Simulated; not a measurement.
# Li8F7, r2SCAN: a self-consistent calculation at fixed positions

Program: an electronic-structure code (development build), plane waves with its own PAW datasets. The cell is a crystal's, with a point defect. It was generated, and needn't be a real material.

## Input

Lengths are in Å, energies in eV and positions fractional. Keys for the starting density, mixing and convergence are left out.

```yaml
crystal:
  lattice:
    - [0.0, 4.07432238, 4.07432238]
    - [4.07432238, 0.0, 4.07432238]
    - [4.07432238, 4.07432238, 0.0]
  atoms:
    - { symbol: Li, position: [0.0, 0.0, 0.0] }
    - { symbol: Li, position: [0.999569606, 0.999569606, 0.500430394], spin: 0.1667 }
    - { symbol: Li, position: [0.999569606, 0.500430394, 0.999569606], spin: 0.1667 }
    - { symbol: Li, position: [0.999569606, 0.500430394, 0.500430394], spin: 0.1667 }
    - { symbol: Li, position: [0.500430394, 0.999569606, 0.999569606], spin: 0.1667 }
    - { symbol: Li, position: [0.500430394, 0.999569606, 0.500430394], spin: 0.1667 }
    - { symbol: Li, position: [0.500430394, 0.500430394, 0.999569606], spin: 0.1667 }
    - { symbol: Li, position: [0.5, 0.5, 0.5] }
    - { symbol: F, position: [0.25, 0.25, 0.25] }
    - { symbol: F, position: [0.25, 0.25, 0.75] }
    - { symbol: F, position: [0.25, 0.75, 0.25] }
    - { symbol: F, position: [0.25, 0.75, 0.75] }
    - { symbol: F, position: [0.75, 0.25, 0.25] }
    - { symbol: F, position: [0.75, 0.25, 0.75] }
    - { symbol: F, position: [0.75, 0.75, 0.25] }
kpoints:
  mp_grid: { grid: [4, 4, 4], shift: [0.0, 0.0, 0.0] }
magnetization:
  spin_polarized: true
scf:
  occupations: { method: fermi_dirac }
hamiltonian:
  pseudopotentials: { kind: paw }
  xc: r2scan
basis:
  ecutwfc: 500
```

## Result

- Free energy: -7332.2299 eV per cell, -488.8153 eV per atom (its zero depends on the PAW datasets)
- Energy extrapolated to zero smearing: -7332.2293 eV per cell
- Valence electrons: 73
- k-points at the start of the run: 8
- Spin: collinear
- Total spin moment of the cell: about 1.0 μB

Electrons near each atom are the smooth valence density's integral over a sphere (radii in Å: Li 1.40, F 0.96). The spheres may overlap, only waves up to 11 Å⁻¹ are summed, and the values aren't ionic charges. The spin moments are the program's own, from other spheres that don't overlap.

| Atom | Electrons | Spin moment, μB |
|---|---|---|
| Li 1 | 3.44 | 0.00 |
| Li 2 | 3.29 | 0.02 |
| Li 3 | 3.29 | 0.02 |
| Li 4 | 3.29 | 0.02 |
| Li 5 | 3.29 | 0.02 |
| Li 6 | 3.29 | 0.02 |
| Li 7 | 3.29 | 0.02 |
| Li 8 | 3.44 | 0.00 |
| F 9 | 6.77 | 0.00 |
| F 10 | 6.77 | 0.02 |
| F 11 | 6.77 | 0.02 |
| F 12 | 6.77 | 0.02 |
| F 13 | 6.77 | 0.02 |
| F 14 | 6.77 | 0.02 |
| F 15 | 6.77 | 0.02 |

Long-wave Fourier components of the smooth valence density, as its integral over the cell times exp(-iG·r), in electrons:

| h k l | d, Å | Re | Im |
|---|---|---|---|
| 0 0 1 | 4.705 | 0.00 | -6.27 |
| 0 1 0 | 4.705 | 0.00 | -6.27 |
| 1 0 0 | 4.705 | 0.00 | -6.27 |
| 1 1 1 | 4.705 | 0.00 | 6.27 |
| 0 1 1 | 4.074 | 6.10 | 0.00 |
| 1 0 1 | 4.074 | 6.10 | 0.00 |
| 1 1 0 | 4.074 | 6.10 | 0.00 |
| 1 2 1 | 2.881 | -5.31 | 0.00 |
| 2 1 1 | 2.881 | -5.31 | 0.00 |
| 0 1 -1 | 2.881 | -5.31 | 0.00 |
| 1 0 -1 | 2.881 | -5.31 | 0.00 |
| 1 1 2 | 2.881 | -5.31 | 0.00 |
| 1 -1 0 | 2.881 | -5.31 | 0.00 |
| 0 1 2 | 2.457 | 0.00 | 4.81 |

This state isn't known to be the ground state.
